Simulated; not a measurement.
# Al2HgPd4, a composed functional: a self-consistent calculation at fixed positions

Program: an electronic-structure code (development build), plane waves with its own PAW datasets. The cell is a known structure type with other elements put in, at an estimated volume. It was generated, and needn't be a real material.

## Input

Lengths are in Å, energies in eV and positions fractional. Keys for the starting density, mixing and convergence are left out.

```yaml
crystal:
  lattice:
    - [0.0, 5.075919, 0.0]
    - [5.075919, 0.0, 0.0]
    - [2.537959, 2.537959, -4.775347]
  atoms:
    - { symbol: Al, position: [0.75, 0.25, 0.5] }
    - { symbol: Hg, position: [0.0, 0.0, 0.0] }
    - { symbol: Pd, position: [0.403, 0.413, 0.724] }
    - { symbol: Pd, position: [0.587, 0.127, 0.276] }
    - { symbol: Pd, position: [0.873, 0.863, 0.724] }
    - { symbol: Pd, position: [0.137, 0.597, 0.276] }
    - { symbol: Al, position: [0.5, 0.5, 0.0] }
kpoints:
  mp_grid: { grid: [4, 4, 4], shift: [0.0, 0.0, 0.5] }
magnetization:
  spin_polarized: false
scf:
  occupations: { method: fermi_dirac, width: 0.0856 }
  lower_state_search: "off"
hamiltonian:
  pseudopotentials: { kind: paw }
  xc: { exchange: rpw86, correlation: lyp }
basis:
  ecutwfc: 420
```

## Result

- Free energy: -43031.5772 eV per cell, -6147.3682 eV per atom (its zero depends on the PAW datasets)
- Energy extrapolated to zero smearing: -43031.5349 eV per cell
- Valence electrons: 98
- k-points at the start of the run: 12
- Spin: not polarised

Electrons near each atom are the smooth valence density's integral over a sphere (radii in Å: Al 1.40, Hg 1.40, Pd 1.40). The spheres may overlap, only waves up to 11 Å⁻¹ are summed, and the values aren't ionic charges.

| Atom | Electrons |
|---|---|
| Al 1 | 3.78 |
| Hg 2 | 19.24 |
| Pd 3 | 17.74 |
| Pd 4 | 17.74 |
| Pd 5 | 17.74 |
| Pd 6 | 17.74 |
| Al 7 | 3.91 |

Long-wave Fourier components of the smooth valence density, as its integral over the cell times exp(-iG·r), in electrons:

| h k l | d, Å | Re | Im |
|---|---|---|---|
| 0 0 1 | 4.775 | 6.57 | 0.00 |
| 0 1 0 | 4.482 | 9.63 | -0.15 |
| 0 1 1 | 4.482 | 9.63 | 0.15 |
| 1 0 0 | 4.482 | 9.63 | 0.15 |
| 1 0 1 | 4.482 | 9.63 | -0.15 |
| 1 -1 0 | 3.589 | 15.0 | 0.00 |
| 1 1 1 | 3.589 | 15.0 | 0.00 |
| 1 1 0 | 2.869 | 12.8 | 43.7 |
| 1 1 2 | 2.869 | 12.8 | -43.7 |
| 1 -1 1 | 2.869 | 12.8 | 43.7 |
| 1 -1 -1 | 2.869 | 12.8 | -43.7 |
| 0 1 2 | 2.697 | 15.6 | -0.93 |
| 1 0 2 | 2.697 | 15.6 | 0.93 |
| 0 1 -1 | 2.697 | 15.6 | 0.93 |

This state isn't known to be the ground state.
